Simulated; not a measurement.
# Te2Ni2Lu7, revPBE with spin-orbit coupling: a self-consistent calculation at fixed positions

Program: an electronic-structure code (development build), plane waves with its own PAW datasets. The cell is strained, with displaced atoms. It was generated, and needn't be a real material.

## Input

Lengths are in Å, energies in eV and positions fractional. Keys for the starting density, mixing and convergence are left out.

```yaml
crystal:
  lattice:
    - [-1.952402, 7.676341, 4.77958]
    - [3.89111, -0.000819, -0.004256]
    - [1.949163, 7.689463, -4.80201]
  atoms:
    - { symbol: Te, position: [0.315629, 0.310123, 0.665275] }
    - { symbol: Ni, position: [0.281253, 0.002829, 0.160328] }
    - { symbol: Ni, position: [0.843007, 0.079446, 0.692628] }
    - { symbol: Te, position: [0.771898, 0.25863, 0.282011] }
    - { symbol: Lu, position: [0.080086, 0.71757, 0.632999] }
    - { symbol: Lu, position: [0.387065, 0.729091, 0.90465] }
    - { symbol: Lu, position: [0.009857, 0.978498, 0.006773] }
    - { symbol: Lu, position: [0.73466, 0.583695, 0.534581] }
    - { symbol: Lu, position: [0.462747, 0.605407, 0.277379] }
    - { symbol: Lu, position: [0.689148, 0.422272, 0.919906] }
    - { symbol: Lu, position: [0.039709, 0.282935, 0.308177] }
kpoints:
  mp_grid: { grid: [3, 5, 3], shift: [0.5, 0.0, 0.5] }
magnetization:
  noncollinear: true
  spin_orbit: true
scf:
  occupations: { method: fermi_dirac }
hamiltonian:
  pseudopotentials: { kind: paw_fr }
  xc: revpbe
basis:
  ecutwfc: 420
```

## Result

- Free energy: -128978.2539 eV per cell, -11725.2958 eV per atom (its zero depends on the PAW datasets)
- Energy extrapolated to zero smearing: -128978.0962 eV per cell
- Valence electrons: 243
- k-points at the start of the run: 23
- Spin: spinor wavefunctions, with every site's spin moment under 0.01 μB

Electrons near each atom are the smooth valence density's integral over a sphere (radii in Å: Te 1.40, Ni 1.38, Lu 1.40). The spheres may overlap, only waves up to 11 Å⁻¹ are summed, and the values aren't ionic charges.

| Atom | Electrons |
|---|---|
| Te 1 | 14.27 |
| Ni 2 | 17.47 |
| Ni 3 | 17.62 |
| Te 4 | 14.40 |
| Lu 5 | 22.84 |
| Lu 6 | 22.78 |
| Lu 7 | 22.76 |
| Lu 8 | 22.92 |
| Lu 9 | 22.70 |
| Lu 10 | 22.84 |
| Lu 11 | 23.03 |

Long-wave Fourier components of the smooth valence density, as the integral over the cell of the density times exp(-iG·r), in electrons:

| h k l | d, Å | Re | Im |
|---|---|---|---|
| 0 0 1 | 8.138 | 5.08 | 0.86 |
| 1 0 0 | 8.117 | 17.5 | 4.36 |
| 1 0 1 | 7.683 | -28.7 | -11.9 |
| 1 0 -1 | 4.789 | -3.86 | -21.8 |
| 1 0 2 | 4.522 | -13.5 | -8.30 |
| 2 0 1 | 4.511 | 9.71 | -14.6 |
| 0 0 2 | 4.069 | -14.4 | -4.24 |
| 2 0 0 | 4.059 | -4.70 | 14.1 |
| 2 0 2 | 3.841 | -11.3 | -2.25 |
| 1 -1 0 | 3.772 | 16.4 | -2.10 |
| 0 1 1 | 3.772 | 6.69 | 1.36 |
| 1 -1 -1 | 3.608 | -23.0 | -1.39 |
| 0 1 0 | 3.602 | -16.1 | 5.24 |
| 0 1 2 | 3.267 | 8.71 | 0.37 |

This state isn't known to be the ground state.
